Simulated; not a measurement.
# Tl3Sm3Mg3, PBE: a self-consistent calculation at fixed positions

Program: an electronic-structure code (development build), plane waves with its own PAW datasets. The cell is strained, with displaced atoms. It was generated, and needn't be a real material.

## Input

Lengths are in Å, energies in eV and positions fractional. Keys for the starting density, mixing and convergence are left out.

```yaml
crystal:
  lattice:
    - [3.599598, 6.430177, -0.210917]
    - [-3.742811, 6.512862, -0.063989]
    - [-0.090041, -0.097266, 4.683259]
  atoms:
    - { symbol: Tl, position: [0.336038, 0.332079, 0.537784] }
    - { symbol: Tl, position: [0.656589, 0.625723, 0.501815] }
    - { symbol: Tl, position: [0.01396, 0.999202, 0.053486] }
    - { symbol: Sm, position: [0.565212, 0.38836, 0.970098] }
    - { symbol: Sm, position: [0.400855, 0.017874, 0.984058] }
    - { symbol: Sm, position: [0.027893, 0.552894, 0.995979] }
    - { symbol: Mg, position: [0.235371, 0.751685, 0.474168] }
    - { symbol: Mg, position: [0.747428, 0.005943, 0.489153] }
    - { symbol: Mg, position: [0.990761, 0.245731, 0.520511] }
kpoints:
  mp_grid: { grid: [3, 3, 4], shift: [0.5, 0.5, 0.0] }
magnetization:
  spin_polarized: false
scf:
  occupations: { method: fermi_dirac }
  lower_state_search: "off"
hamiltonian:
  pseudopotentials: { kind: paw }
  xc: pbe
basis:
  ecutwfc: 420
```

## Result

- Free energy: -64824.8376 eV per cell, -7202.7597 eV per atom (its zero depends on the PAW datasets)
- Energy extrapolated to zero smearing: -64823.6146 eV per cell
- Valence electrons: 117
- k-points at the start of the run: 19
- Spin: not polarised

Electrons near each atom are the smooth valence density's integral over a sphere (radii in Å: Tl 1.40, Sm 1.40, Mg 1.40). The spheres may overlap, only waves up to 11 Å⁻¹ are summed, and the values aren't ionic charges.

| Atom | Electrons |
|---|---|
| Tl 1 | 11.68 |
| Tl 2 | 11.49 |
| Tl 3 | 11.57 |
| Sm 4 | 13.80 |
| Sm 5 | 13.74 |
| Sm 6 | 13.72 |
| Mg 7 | 9.11 |
| Mg 8 | 8.98 |
| Mg 9 | 9.09 |

Long-wave Fourier components of the smooth valence density, as its integral over the cell times exp(-iG·r), in electrons:

| h k l | d, Å | Re | Im |
|---|---|---|---|
| 1 1 0 | 6.466 | 2.61 | 2.50 |
| 0 1 0 | 6.447 | -2.63 | -7.98 |
| 1 0 0 | 6.318 | -1.26 | -5.57 |
| 0 0 1 | 4.677 | 0.57 | 2.11 |
| 1 1 -1 | 3.869 | -2.45 | 7.19 |
| 1 0 -1 | 3.863 | 0.78 | 0.34 |
| 0 1 1 | 3.811 | 8.15 | -8.12 |
| 0 1 -1 | 3.761 | -2.51 | 2.23 |
| 1 2 0 | 3.755 | 8.12 | -1.89 |
| 1 1 1 | 3.715 | -3.45 | -1.53 |
| 2 1 0 | 3.679 | 5.36 | 3.32 |
| 1 -1 0 | 3.668 | 3.48 | -5.71 |
| 1 0 1 | 3.664 | 1.51 | -10.3 |
| 2 2 0 | 3.233 | 6.68 | 0.66 |

This state isn't known to be the ground state.
